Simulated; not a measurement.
# Ho3Ga9, PBE: a self-consistent calculation at fixed positions

Program: an electronic-structure code (development build), plane waves with its own PAW datasets. The cell is a slab in vacuum. It was generated, and needn't be a real material.

## Input

Lengths are in Å, energies in eV and positions fractional. Keys for the starting density, mixing and convergence are left out.

```yaml
crystal:
  lattice:
    - [4.216113, 0.0, 0.0]
    - [-0.001141, 4.212627, 0.0]
    - [0.0, 0.0, 20.352073]
  atoms:
    - { symbol: Ho, position: [0.00853, 0.920155, 0.161425] }
    - { symbol: Ho, position: [0.00028, 0.952041, 0.353411] }
    - { symbol: Ho, position: [0.013323, 0.011412, 0.576163] }
    - { symbol: Ga, position: [0.538509, 0.472037, 0.15567] }
    - { symbol: Ga, position: [0.436363, 0.484498, 0.373799] }
    - { symbol: Ga, position: [0.480498, 0.500341, 0.576144] }
    - { symbol: Ga, position: [0.007214, 0.466545, 0.063351] }
    - { symbol: Ga, position: [0.046263, 0.497261, 0.252818] }
    - { symbol: Ga, position: [0.926642, 0.527951, 0.451228] }
    - { symbol: Ga, position: [0.470613, 0.025114, 0.061529] }
    - { symbol: Ga, position: [0.516942, 0.056616, 0.258079] }
    - { symbol: Ga, position: [0.511445, 0.985943, 0.464618] }
kpoints:
  mp_grid: { grid: [4, 4, 1], shift: [0.5, 0.0, 0.0] }
magnetization:
  spin_polarized: false
scf:
  occupations: { method: fermi_dirac, width: 0.0309 }
  lower_state_search: "off"
hamiltonian:
  pseudopotentials: { kind: paw }
  xc: pbe
basis:
  ecutwfc: 420
```

## Result

- Free energy: -67999.2820 eV per cell, -5666.6068 eV per atom (its zero depends on the PAW datasets)
- Energy extrapolated to zero smearing: -67999.1077 eV per cell
- Valence electrons: 180
- k-points at the start of the run: 8
- Spin: not polarised

Electrons near each atom are the smooth valence density's integral over a sphere (radii in Å: Ho 1.40, Ga 1.40). The spheres may overlap, only waves up to 11 Å⁻¹ are summed, and the values aren't ionic charges.

| Atom | Electrons |
|---|---|
| Ho 1 | 19.26 |
| Ho 2 | 19.19 |
| Ho 3 | 18.94 |
| Ga 4 | 12.14 |
| Ga 5 | 12.12 |
| Ga 6 | 11.92 |
| Ga 7 | 11.90 |
| Ga 8 | 12.14 |
| Ga 9 | 12.10 |
| Ga 10 | 11.87 |
| Ga 11 | 12.06 |
| Ga 12 | 12.01 |

Long-wave Fourier components of the smooth valence density, as its integral over the cell times exp(-iG·r), in electrons:

| h k l | d, Å | Re | Im |
|---|---|---|---|
| 0 0 1 | 20.352 | -35.2 | -80.8 |
| 0 0 2 | 10.176 | 13.9 | -27.7 |
| 0 0 3 | 6.784 | -13.6 | -4.11 |
| 0 0 4 | 5.088 | -21.6 | -21.1 |
| 1 0 0 | 4.216 | 17.2 | -4.04 |
| 0 1 0 | 4.213 | 14.3 | 3.90 |
| 1 0 1 | 4.128 | -5.06 | -10.5 |
| 1 0 -1 | 4.128 | -1.83 | 8.06 |
| 0 1 1 | 4.125 | -1.48 | -8.51 |
| 0 1 -1 | 4.125 | -10.1 | 0.34 |
| 0 0 5 | 4.070 | 19.3 | 7.85 |
| 1 0 2 | 3.895 | -6.69 | -1.00 |
| 1 0 -2 | 3.895 | -4.39 | 6.23 |
| 0 1 2 | 3.892 | -4.08 | -5.00 |

This state isn't known to be the ground state.
